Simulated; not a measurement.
# Mo4Zr2, HSE06: a self-consistent calculation at fixed positions

Program: an electronic-structure code (development build), plane waves with its own PAW datasets. The cell is a known structure type with other elements put in, at an estimated volume. It was generated, and needn't be a real material.

## Input

Lengths are in Å, energies in eV and positions fractional. Keys for the starting density, mixing and convergence are left out.

```yaml
crystal:
  lattice:
    - [0.0, 3.778317, 3.778317]
    - [3.778317, 0.0, 3.778317]
    - [3.778317, 3.778317, 0.0]
  atoms:
    - { symbol: Mo, position: [0.625, 0.625, 0.625] }
    - { symbol: Mo, position: [0.125, 0.625, 0.625] }
    - { symbol: Mo, position: [0.625, 0.625, 0.125] }
    - { symbol: Mo, position: [0.625, 0.125, 0.625] }
    - { symbol: Zr, position: [0.0, 0.0, 0.0] }
    - { symbol: Zr, position: [0.25, 0.25, 0.25] }
kpoints:
  mp_grid: { grid: [3, 3, 3], shift: [0, 0, 0] }
magnetization:
  spin_polarized: false
scf:
  occupations: { method: fermi_dirac, width: 0.0175 }
hamiltonian:
  pseudopotentials: { kind: paw }
  xc: hse06
basis:
  ecutwfc: 420
```

## Result

The hybrid ran on the mesh above. Its free energy and density were then corrected to a 4×4×4 mesh, by adding the change that a PBE run showed between the two meshes.

- Free energy: -28204.5416 eV per cell, -4700.7569 eV per atom (its zero depends on the PAW datasets)
- Valence electrons: 80
- k-points at the start of the run: 4
- Spin: not polarised

Electrons near each atom are the smooth valence density's integral over a sphere (radii in Å: Mo 1.40, Zr 1.40). The spheres may overlap, only waves up to 11 Å⁻¹ are summed, and the values aren't ionic charges.

| Atom | Electrons |
|---|---|
| Mo 1 | 12.87 |
| Mo 2 | 12.87 |
| Mo 3 | 12.87 |
| Mo 4 | 12.87 |
| Zr 5 | 9.95 |
| Zr 6 | 9.95 |

Long-wave Fourier components of the smooth valence density, as its integral over the cell times exp(-iG·r), in electrons:

| h k l | d, Å | Re | Im |
|---|---|---|---|
| 0 0 1 | 4.363 | -6.38 | 6.38 |
| 0 1 0 | 4.363 | -6.38 | 6.38 |
| 1 0 0 | 4.363 | -6.38 | 6.38 |
| 1 1 1 | 4.363 | -6.38 | -6.38 |
| 1 1 2 | 2.672 | 10.1 | 0.00 |
| 1 2 1 | 2.672 | 10.1 | 0.00 |
| 1 -1 0 | 2.672 | 10.1 | 0.00 |
| 2 1 1 | 2.672 | 10.1 | 0.00 |
| 0 1 -1 | 2.672 | 10.1 | 0.00 |
| 1 0 -1 | 2.672 | 10.1 | 0.00 |
| 0 2 1 | 2.278 | 11.5 | 11.5 |
| 1 2 2 | 2.278 | 11.5 | -11.5 |
| 2 0 1 | 2.278 | 11.5 | 11.5 |
| 2 1 2 | 2.278 | 11.5 | -11.5 |

This state isn't known to be the ground state.
